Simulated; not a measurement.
# Zr6V2Cu, r2SCAN +U: a self-consistent calculation at fixed positions

Program: an electronic-structure code (development build), plane waves with its own PAW datasets. The cell is a known structure type with other elements put in, at an estimated volume. It was generated, and needn't be a real material.

## Input

Lengths are in Å, energies in eV and positions fractional. Keys for the starting density, mixing and convergence are left out.

```yaml
crystal:
  lattice:
    - [7.83501, 0.0, 0.0]
    - [-3.917505, 6.785321, 0.0]
    - [0.0, 0.0, 3.323947]
  atoms:
    - { symbol: Zr, position: [0.2531, 0.0, 0.5] }
    - { symbol: Zr, position: [0.7469, 0.7469, 0.5] }
    - { symbol: Zr, position: [0.0, 0.2531, 0.5] }
    - { symbol: V, position: [0.3333, 0.6667, 0.5] }
    - { symbol: V, position: [0.6667, 0.3333, 0.5] }
    - { symbol: Cu, position: [0.0, 0.0, 0.0] }
    - { symbol: Zr, position: [0.6035, 0.0, 0.0] }
    - { symbol: Zr, position: [0.3965, 0.3965, 0.0] }
    - { symbol: Zr, position: [0.0, 0.6035, 0.0] }
kpoints:
  mp_grid: { grid: [3, 3, 5], shift: [0.0, 0.0, 0.5] }
magnetization:
  spin_polarized: true
  magnetic_field: -52.77
scf:
  occupations: { method: fermi_dirac, width: 0.0123 }
hamiltonian:
  pseudopotentials: { kind: paw }
  xc: r2scan
  hubbard:
    projectors: all-electron-ortho-atomic
    sites:
      - { species: Cu, l: d, u: 7.42, j: 0.45 }
      - { species: V, l: d, u: 2.5, j: 0.42 }
basis:
  ecutwfc: 500
```

## Result

- Free energy: -37630.3411 eV per cell, -4181.1490 eV per atom (its zero depends on the PAW datasets)
- Energy extrapolated to zero smearing: -37630.3402 eV per cell
- Valence electrons: 117
- k-points at the start of the run: 12
- Spin: collinear
- Total spin moment of the cell: about -3.1 μB

Electrons near each atom are the smooth valence density's integral over a sphere (radii in Å: Zr 1.40, V 1.40, Cu 1.40). The spheres may overlap, only waves up to 11 Å⁻¹ are summed, and the values aren't ionic charges. The spin moments are the program's own, from other spheres that don't overlap.

| Atom | Electrons | Spin moment, μB |
|---|---|---|
| Zr 1 | 10.13 | 0.20 |
| Zr 2 | 10.13 | 0.21 |
| Zr 3 | 10.13 | 0.20 |
| V 4 | 12.15 | -2.69 |
| V 5 | 12.15 | -2.69 |
| Cu 6 | 19.16 | 0.04 |
| Zr 7 | 10.05 | 0.28 |
| Zr 8 | 10.05 | 0.28 |
| Zr 9 | 10.05 | 0.28 |

Long-wave Fourier components of the smooth valence density, as its integral over the cell times exp(-iG·r), in electrons:

| h k l | d, Å | Re | Im |
|---|---|---|---|
| 0 1 0 | 6.785 | 9.96 | 0.00 |
| 1 0 0 | 6.785 | 9.96 | 0.00 |
| 1 -1 0 | 6.785 | 9.94 | 0.00 |
| 1 1 0 | 3.917 | 17.7 | 1.10 |
| 1 -2 0 | 3.917 | 17.7 | 1.10 |
| 2 -1 0 | 3.917 | 17.7 | -1.10 |
| 0 2 0 | 3.393 | 9.95 | 0.00 |
| 2 0 0 | 3.393 | 9.95 | 0.00 |
| 2 -2 0 | 3.393 | 9.97 | 0.00 |
| 0 0 1 | 3.324 | -2.86 | 0.00 |
| 0 1 1 | 2.985 | 13.9 | 0.00 |
| 0 1 -1 | 2.985 | 13.9 | 0.00 |
| 1 0 1 | 2.985 | 13.9 | 0.00 |
| 1 0 -1 | 2.985 | 13.9 | 0.00 |

This state isn't known to be the ground state.
